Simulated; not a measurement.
# Cr2Mn2F10, a composed functional: a self-consistent calculation at fixed positions

Program: an electronic-structure code (development build), plane waves with its own PAW datasets. The cell is a slab in vacuum. It was generated, and needn't be a real material.

## Input

Lengths are in Å, energies in eV and positions fractional. Keys for the starting density, mixing and convergence are left out.

```yaml
crystal:
  lattice:
    - [8.932969, 0.0, 0.0]
    - [-2.912678, -6.580233, 0.0]
    - [0.0, 0.0, 19.79892087]
  atoms:
    - { symbol: Cr, position: [0.1557, 0.848819, 0.46868284] }
    - { symbol: Cr, position: [0.149457, 0.346913, 0.46895981] }
    - { symbol: Mn, position: [0.653823, 0.088074, 0.47007396] }
    - { symbol: Mn, position: [0.66286, 0.583377, 0.47112806] }
    - { symbol: F, position: [0.167069, 0.619658, 0.49887396] }
    - { symbol: F, position: [0.154904, 0.118327, 0.42931633] }
    - { symbol: F, position: [0.196316, 0.89196, 0.56714923] }
    - { symbol: F, position: [0.128908, 0.277138, 0.57068367] }
    - { symbol: F, position: [0.635159, 0.282341, 0.53427612] }
    - { symbol: F, position: [0.678134, 0.888721, 0.53060801] }
    - { symbol: F, position: [0.401412, 0.983517, 0.4486181] }
    - { symbol: F, position: [0.906995, 0.188558, 0.44988971] }
    - { symbol: F, position: [0.927668, 0.715153, 0.48358978] }
    - { symbol: F, position: [0.385682, 0.4973, 0.46757323] }
kpoints:
  mp_grid: { grid: [3, 3, 1], shift: [0.0, 0.0, 0.0] }
magnetization:
  spin_polarized: false
scf:
  occupations: { method: fermi_dirac }
  lower_state_search: "off"
hamiltonian:
  pseudopotentials: { kind: paw }
  xc: { exchange: r2scan, correlation: pbe }
efield:
  axis: 3
  dipole_correction: true
basis:
  ecutwfc: 500
```

## Result

- Free energy: -22657.7312 eV per cell, -1618.4094 eV per atom (its zero depends on the PAW datasets)
- Energy extrapolated to zero smearing: -22657.4110 eV per cell
- Valence electrons: 128
- k-points at the start of the run: 5
- Spin: not polarised

Electrons near each atom are the smooth valence density's integral over a sphere (radii in Å: Cr 1.40, Mn 1.40, F 0.96). The spheres may overlap, only waves up to 11 Å⁻¹ are summed, and the values aren't ionic charges.

| Atom | Electrons |
|---|---|
| Cr 1 | 13.71 |
| Cr 2 | 13.51 |
| Mn 3 | 14.20 |
| Mn 4 | 13.61 |
| F 5 | 6.78 |
| F 6 | 6.78 |
| F 7 | 6.60 |
| F 8 | 6.58 |
| F 9 | 6.66 |
| F 10 | 6.66 |
| F 11 | 6.71 |
| F 12 | 6.72 |
| F 13 | 6.72 |
| F 14 | 6.71 |

Long-wave Fourier components of the smooth valence density, as its integral over the cell times exp(-iG·r), in electrons:

| h k l | d, Å | Re | Im |
|---|---|---|---|
| 0 0 1 | 19.799 | -123 | -11.2 |
| 0 0 2 | 9.899 | 108 | 21.6 |
| 1 0 0 | 8.168 | 7.51 | -11.3 |
| 1 0 1 | 7.551 | -7.09 | 9.83 |
| 1 0 -1 | 7.551 | -6.19 | 9.60 |
| 0 0 3 | 6.600 | -86.1 | -30.4 |
| 1 -1 0 | 6.591 | -1.76 | 0.87 |
| 0 1 0 | 6.580 | 9.04 | -4.27 |
| 1 0 2 | 6.301 | 5.38 | -5.44 |
| 1 0 -2 | 6.301 | 3.14 | -5.40 |
| 1 -1 1 | 6.253 | 2.83 | -2.09 |
| 1 -1 -1 | 6.253 | 1.65 | 0.41 |
| 0 1 1 | 6.244 | -9.15 | 1.95 |
| 0 1 -1 | 6.244 | -6.30 | 4.41 |

This state isn't known to be the ground state.
